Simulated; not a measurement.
# HfP, r2SCAN: a self-consistent calculation at fixed positions

Program: an electronic-structure code (development build), plane waves with its own PAW datasets. The cell is a known structure type with other elements put in, at an estimated volume. It was generated, and needn't be a real material.

## Input

Lengths are in Å, energies in eV and positions fractional. Keys for the starting density, mixing and convergence are left out.

```yaml
crystal:
  lattice:
    - [0.0, 2.71495, 2.71495]
    - [2.71495, 0.0, 2.71495]
    - [2.71495, 2.71495, 0.0]
  atoms:
    - { symbol: Hf, position: [0.0, 0.0, 0.0] }
    - { symbol: P, position: [0.5, 0.5, 0.5] }
kpoints:
  mp_grid: { grid: [6, 6, 6], shift: [0.0, 0.0, 0.0] }
magnetization:
  spin_polarized: false
scf:
  occupations: { method: fermi_dirac }
  lower_state_search: "off"
hamiltonian:
  pseudopotentials: { kind: paw }
  xc: r2scan
basis:
  ecutwfc: 500
```

## Result

- Free energy: -16494.7476 eV per cell, -8247.3738 eV per atom (its zero depends on the PAW datasets)
- Energy extrapolated to zero smearing: -16494.7267 eV per cell
- Valence electrons: 31
- k-points at the start of the run: 16
- Spin: not polarised

Electrons near each atom are the smooth valence density's integral over a sphere (radii in Å: Hf 1.40, P 1.39). The spheres may overlap, only waves up to 11 Å⁻¹ are summed, and the values aren't ionic charges.

| Atom | Electrons |
|---|---|
| Hf 1 | 23.83 |
| P 2 | 4.78 |

Long-wave Fourier components of the smooth valence density, as the integral over the cell of the density times exp(-iG·r), in electrons:

| h k l | d, Å | Re | Im |
|---|---|---|---|
| 0 0 1 | 3.135 | 15.8 | 0.00 |
| 0 1 0 | 3.135 | 15.8 | 0.00 |
| 1 0 0 | 3.135 | 15.8 | 0.00 |
| 1 1 1 | 3.135 | 15.8 | 0.00 |
| 0 1 1 | 2.715 | 17.5 | 0.00 |
| 1 0 1 | 2.715 | 17.5 | 0.00 |
| 1 1 0 | 2.715 | 17.5 | 0.00 |
| 0 1 -1 | 1.920 | 11.7 | 0.00 |
| 1 0 -1 | 1.920 | 11.7 | 0.00 |
| 1 1 2 | 1.920 | 11.7 | 0.00 |
| 1 2 1 | 1.920 | 11.7 | 0.00 |
| 1 -1 0 | 1.920 | 11.7 | 0.00 |
| 2 1 1 | 1.920 | 11.7 | 0.00 |
| 0 1 2 | 1.637 | 9.37 | 0.00 |

This state isn't known to be the ground state.
